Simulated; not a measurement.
# Cr2S8W2, a composed functional: a self-consistent calculation at fixed positions

Program: an electronic-structure code (development build), plane waves with its own PAW datasets. The cell is a known structure type with other elements put in, at an estimated volume. It was generated, and needn't be a real material.

## Input

Lengths are in Å, energies in eV and positions fractional. Keys for the starting density, mixing and convergence are left out.

```yaml
crystal:
  lattice:
    - [5.455058, 3.64005, 0.0]
    - [5.455058, -3.64005, 0.0]
    - [0.202155, 0.0, -6.158781]
  atoms:
    - { symbol: Cr, position: [0.5095, 0.4905, 0.0] }
    - { symbol: S, position: [0.8878, 0.3728, 0.8548] }
    - { symbol: S, position: [0.6272, 0.1122, 0.1452] }
    - { symbol: S, position: [0.3656, 0.8468, 0.8066] }
    - { symbol: S, position: [0.1532, 0.6344, 0.1934] }
    - { symbol: S, position: [0.6595, 0.6099, 0.3007] }
    - { symbol: S, position: [0.3901, 0.3405, 0.6993] }
    - { symbol: Cr, position: [0.0, 0.0, 0.0] }
    - { symbol: W, position: [0.5559, 0.0383, 0.8345] }
    - { symbol: W, position: [0.9617, 0.4441, 0.1655] }
    - { symbol: S, position: [0.1251, 0.1419, 0.2993] }
    - { symbol: S, position: [0.8581, 0.8749, 0.7007] }
kpoints:
  mp_grid: { grid: [3, 3, 3], shift: [0.5, 0.5, 0.5] }
magnetization:
  spin_polarized: false
scf:
  occupations: { method: methfessel_paxton, width: 0.0298 }
  lower_state_search: "off"
hamiltonian:
  pseudopotentials: { kind: paw }
  xc:
    exchange: { pbe: { weight: 1.0, kappa: 0.857, mu: 0.2213 } }
    correlation: pbesol
basis:
  ecutwfc: 420
```

## Result

- Free energy: -34817.4058 eV per cell, -2901.4505 eV per atom (its zero depends on the PAW datasets)
- Energy extrapolated to zero smearing: -34817.4053 eV per cell
- Valence electrons: 104
- k-points at the start of the run: 10
- Spin: not polarised

Electrons near each atom are the smooth valence density's integral over a sphere (radii in Å: Cr 1.40, S 1.32, W 1.40). The spheres may overlap, only waves up to 11 Å⁻¹ are summed, and the values aren't ionic charges.

| Atom | Electrons |
|---|---|
| Cr 1 | 13.44 |
| S 2 | 5.67 |
| S 3 | 5.67 |
| S 4 | 5.67 |
| S 5 | 5.67 |
| S 6 | 5.71 |
| S 7 | 5.71 |
| Cr 8 | 13.45 |
| W 9 | 13.75 |
| W 10 | 13.75 |
| S 11 | 5.73 |
| S 12 | 5.73 |

Long-wave Fourier components of the smooth valence density, as its integral over the cell times exp(-iG·r), in electrons:

| h k l | d, Å | Re | Im |
|---|---|---|---|
| 0 0 1 | 6.159 | 40.1 | 0.00 |
| 0 1 0 | 6.055 | 0.39 | -7.93 |
| 1 0 0 | 6.055 | 0.39 | 7.93 |
| 1 1 0 | 5.452 | 5.12 | 0.00 |
| 0 1 1 | 4.357 | -0.79 | 13.3 |
| 1 0 1 | 4.357 | -0.79 | -13.3 |
| 0 1 -1 | 4.279 | 1.23 | -22.0 |
| 1 0 -1 | 4.279 | 1.23 | 22.0 |
| 1 1 1 | 4.151 | 3.93 | 0.00 |
| 1 1 -1 | 4.017 | 25.3 | 0.00 |
| 1 -1 0 | 3.640 | 2.99 | 0.79 |
| 2 1 0 | 3.252 | -0.71 | -14.9 |
| 1 2 0 | 3.252 | -0.71 | 14.9 |
| 1 -1 1 | 3.134 | 2.63 | 0.65 |

This state isn't known to be the ground state.
